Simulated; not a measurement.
# Sc3OsC4, a composed functional: a self-consistent calculation at fixed positions

Program: an electronic-structure code (development build), plane waves with its own PAW datasets. The cell is a known structure type with other elements put in, at an estimated volume. It was generated, and needn't be a real material.

## Input

Lengths are in Å, energies in eV and positions fractional. Keys for the starting density, mixing and convergence are left out.

```yaml
crystal:
  lattice:
    - [0.0, 4.532368, 0.0]
    - [3.342838, 0.0, 0.0]
    - [1.671419, 2.266184, -6.252047]
  atoms:
    - { symbol: Sc, position: [0.5, 0.0, 0.0] }
    - { symbol: Sc, position: [0.19002, 0.19002, 0.61996] }
    - { symbol: Sc, position: [0.80998, 0.80998, 0.38004] }
    - { symbol: Os, position: [0.0, 0.5, 0.0] }
    - { symbol: C, position: [0.5298, 0.3708, 0.2584] }
    - { symbol: C, position: [0.2118, 0.3708, 0.2584] }
    - { symbol: C, position: [0.4702, 0.6292, 0.7416] }
    - { symbol: C, position: [0.7882, 0.6292, 0.7416] }
kpoints:
  mp_grid: { grid: [3, 4, 2], shift: [0, 0, 0] }
magnetization:
  spin_polarized: false
scf:
  occupations: { method: fermi_dirac }
hamiltonian:
  pseudopotentials: { kind: paw }
  xc: { preset: r2scan0, exx: 0.389 }
basis:
  ecutwfc: 500
```

## Result

The hybrid ran on the mesh above. Its free energy and density were then corrected to a 4×6×3 mesh, by adding the change that an r2SCAN run showed between the two meshes.

- Free energy: -18820.3245 eV per cell, -2352.5406 eV per atom (its zero depends on the PAW datasets)
- Valence electrons: 65
- k-points at the start of the run: 14
- Spin: not polarised

Electrons near each atom are the smooth valence density's integral over a sphere (radii in Å: Sc 1.40, Os 1.40, C 1.06). The spheres may overlap, only waves up to 11 Å⁻¹ are summed, and the values aren't ionic charges.

| Atom | Electrons |
|---|---|
| Sc 1 | 9.85 |
| Sc 2 | 9.71 |
| Sc 3 | 9.71 |
| Os 4 | 15.11 |
| C 5 | 4.15 |
| C 6 | 4.14 |
| C 7 | 4.15 |
| C 8 | 4.14 |

Long-wave Fourier components of the smooth valence density, as its integral over the cell times exp(-iG·r), in electrons:

| h k l | d, Å | Re | Im |
|---|---|---|---|
| 0 0 1 | 6.252 | 8.89 | 0.00 |
| 1 0 0 | 4.261 | 5.32 | 0.00 |
| 1 0 1 | 4.261 | 5.32 | 0.00 |
| 0 1 0 | 3.229 | -5.16 | 0.00 |
| 0 1 1 | 3.229 | -5.15 | 0.00 |
| 0 0 2 | 3.126 | 7.12 | 0.00 |
| 1 0 2 | 3.068 | -4.70 | 0.00 |
| 1 0 -1 | 3.068 | -4.70 | 0.00 |
| 1 1 1 | 2.690 | 2.25 | 0.00 |
| 1 -1 0 | 2.690 | 2.25 | 0.00 |
| 0 1 2 | 2.608 | -5.88 | 0.00 |
| 0 1 -1 | 2.608 | -5.88 | 0.00 |
| 1 1 0 | 2.471 | -20.2 | 0.00 |
| 1 1 2 | 2.471 | -20.2 | 0.00 |

This state isn't known to be the ground state.
